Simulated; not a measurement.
# La3Sn7Co2, r2SCAN: a self-consistent calculation at fixed positions

Program: an electronic-structure code (development build), plane waves with its own PAW datasets. The cell is strained, with displaced atoms. It was generated, and needn't be a real material.

## Input

Lengths are in Å, energies in eV and positions fractional. Keys for the starting density, mixing and convergence are left out.

```yaml
crystal:
  lattice:
    - [4.711711, 0.062817, -0.011565]
    - [2.166994, -14.199444, -0.105834]
    - [0.011591, -0.033351, -4.771559]
  atoms:
    - { symbol: La, position: [0.164111, 0.617837, 0.996869] }
    - { symbol: La, position: [0.859561, 0.373339, 0.068239] }
    - { symbol: Sn, position: [0.087841, 0.82899, 0.447974] }
    - { symbol: Sn, position: [0.928586, 0.193026, 0.480192] }
    - { symbol: La, position: [0.461674, 0.000839, 0.503763] }
    - { symbol: Sn, position: [0.951091, 0.005884, 0.01272] }
    - { symbol: Sn, position: [0.259816, 0.443832, 0.521538] }
    - { symbol: Sn, position: [0.690121, 0.578123, 0.509115] }
    - { symbol: Sn, position: [0.372101, 0.17867, 0.033867] }
    - { symbol: Sn, position: [0.575166, 0.797333, 0.007419] }
    - { symbol: Co, position: [0.368639, 0.252298, 0.508395] }
    - { symbol: Co, position: [0.642986, 0.737758, 0.546238] }
kpoints:
  mp_grid: { grid: [4, 2, 4], shift: [0.5, 0.0, 0.0] }
magnetization:
  spin_polarized: false
scf:
  occupations: { method: fermi_dirac, width: 0.0252 }
  lower_state_search: "off"
hamiltonian:
  pseudopotentials: { kind: paw }
  xc: r2scan
basis:
  ecutwfc: 500
```

## Result

- Free energy: -71332.2853 eV per cell, -5944.3571 eV per atom (its zero depends on the PAW datasets)
- Energy extrapolated to zero smearing: -71332.2757 eV per cell
- Valence electrons: 165
- k-points at the start of the run: 16
- Spin: not polarised

Electrons near each atom are the smooth valence density's integral over a sphere (radii in Å: La 1.40, Sn 1.40, Co 1.39). The spheres may overlap, only waves up to 11 Å⁻¹ are summed, and the values aren't ionic charges.

| Atom | Electrons |
|---|---|
| La 1 | 8.14 |
| La 2 | 8.13 |
| Sn 3 | 12.23 |
| Sn 4 | 12.36 |
| La 5 | 8.19 |
| Sn 6 | 12.20 |
| Sn 7 | 12.34 |
| Sn 8 | 12.43 |
| Sn 9 | 12.29 |
| Sn 10 | 12.29 |
| Co 11 | 16.75 |
| Co 12 | 16.88 |

Long-wave Fourier components of the smooth valence density, as its integral over the cell times exp(-iG·r), in electrons:

| h k l | d, Å | Re | Im |
|---|---|---|---|
| 0 1 0 | 14.226 | 3.86 | 0.66 |
| 0 2 0 | 7.113 | -27.9 | -5.76 |
| 0 0 1 | 4.771 | -33.7 | -3.97 |
| 0 3 0 | 4.742 | -15.0 | 1.09 |
| 1 0 0 | 4.667 | -10.7 | -2.89 |
| 1 1 0 | 4.627 | -20.9 | -5.50 |
| 0 1 1 | 4.543 | 9.48 | -3.37 |
| 0 1 -1 | 4.504 | 19.9 | 5.23 |
| 1 -1 0 | 4.264 | 30.5 | 4.96 |
| 1 2 0 | 4.175 | 26.5 | 3.95 |
| 0 2 1 | 3.989 | 20.7 | -0.76 |
| 0 2 -1 | 3.937 | 14.4 | -1.37 |
| 1 -2 0 | 3.677 | 13.5 | -6.77 |
| 1 3 0 | 3.582 | 15.6 | 14.3 |

This state isn't known to be the ground state.
